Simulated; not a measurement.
# Nb4Cr4Pd4, PBEsol: a self-consistent calculation at fixed positions

Program: an electronic-structure code (development build), plane waves with its own PAW datasets. The cell is a known structure type with other elements put in, at an estimated volume. It was generated, and needn't be a real material.

## Input

Lengths are in Å, energies in eV and positions fractional. Keys for the starting density, mixing and convergence are left out.

```yaml
crystal:
  lattice:
    - [4.514681, 0.0, 0.0]
    - [0.0, 4.514681, 0.0]
    - [0.0, 0.0, 7.758125]
  atoms:
    - { symbol: Nb, position: [0.0, 0.5, 0.675] }
    - { symbol: Nb, position: [0.5, 0.0, 0.675] }
    - { symbol: Nb, position: [0.0, 0.0, 0.325] }
    - { symbol: Nb, position: [0.5, 0.5, 0.325] }
    - { symbol: Cr, position: [0.0, 0.0, 0.915] }
    - { symbol: Cr, position: [0.5, 0.5, 0.915] }
    - { symbol: Cr, position: [0.0, 0.5, 0.095] }
    - { symbol: Cr, position: [0.5, 0.0, 0.095] }
    - { symbol: Pd, position: [0.0, 0.0, 0.625] }
    - { symbol: Pd, position: [0.5, 0.5, 0.625] }
    - { symbol: Pd, position: [0.0, 0.5, 0.375] }
    - { symbol: Pd, position: [0.5, 0.0, 0.375] }
kpoints:
  mp_grid: { grid: [4, 4, 3], shift: [0.5, 0.5, 0.5] }
magnetization:
  spin_polarized: false
scf:
  occupations: { method: fermi_dirac }
  lower_state_search: "off"
hamiltonian:
  pseudopotentials: { kind: paw }
  xc: pbesol
basis:
  ecutwfc: 420
```

## Result

- Free energy: -58982.4652 eV per cell, -4915.2054 eV per atom (its zero depends on the PAW datasets)
- Energy extrapolated to zero smearing: -58982.2562 eV per cell
- Valence electrons: 180
- k-points at the start of the run: 6
- Spin: not polarised

Electrons near each atom are the smooth valence density's integral over a sphere (radii in Å: Nb 1.40, Cr 1.40, Pd 1.40). The spheres may overlap, only waves up to 11 Å⁻¹ are summed, and the values aren't ionic charges.

| Atom | Electrons |
|---|---|
| Nb 1 | 12.53 |
| Nb 2 | 12.53 |
| Nb 3 | 12.56 |
| Nb 4 | 12.56 |
| Cr 5 | 13.58 |
| Cr 6 | 13.58 |
| Cr 7 | 13.72 |
| Cr 8 | 13.72 |
| Pd 9 | 18.80 |
| Pd 10 | 18.80 |
| Pd 11 | 18.86 |
| Pd 12 | 18.86 |

Long-wave Fourier components of the smooth valence density, as its integral over the cell times exp(-iG·r), in electrons:

| h k l | d, Å | Re | Im |
|---|---|---|---|
| 0 0 1 | 7.758 | -24.2 | -1.39 |
| 0 0 2 | 3.879 | -1.92 | -1.17 |
| 1 1 1 | 2.952 | 0.61 | 28.2 |
| 1 1 -1 | 2.952 | 0.61 | -28.2 |
| 1 -1 1 | 2.952 | 0.61 | 28.2 |
| 1 -1 -1 | 2.952 | 0.61 | -28.2 |
| 0 0 3 | 2.586 | 47.0 | 0.39 |
| 1 1 2 | 2.465 | 1.83 | 7.67 |
| 1 1 -2 | 2.465 | 1.83 | -7.67 |
| 1 -1 2 | 2.465 | 1.83 | 7.67 |
| 1 -1 -2 | 2.465 | 1.83 | -7.67 |
| 0 2 0 | 2.257 | 82.9 | 0.00 |
| 2 0 0 | 2.257 | 82.9 | 0.00 |
| 0 2 1 | 2.167 | -7.17 | -0.78 |

This state isn't known to be the ground state.
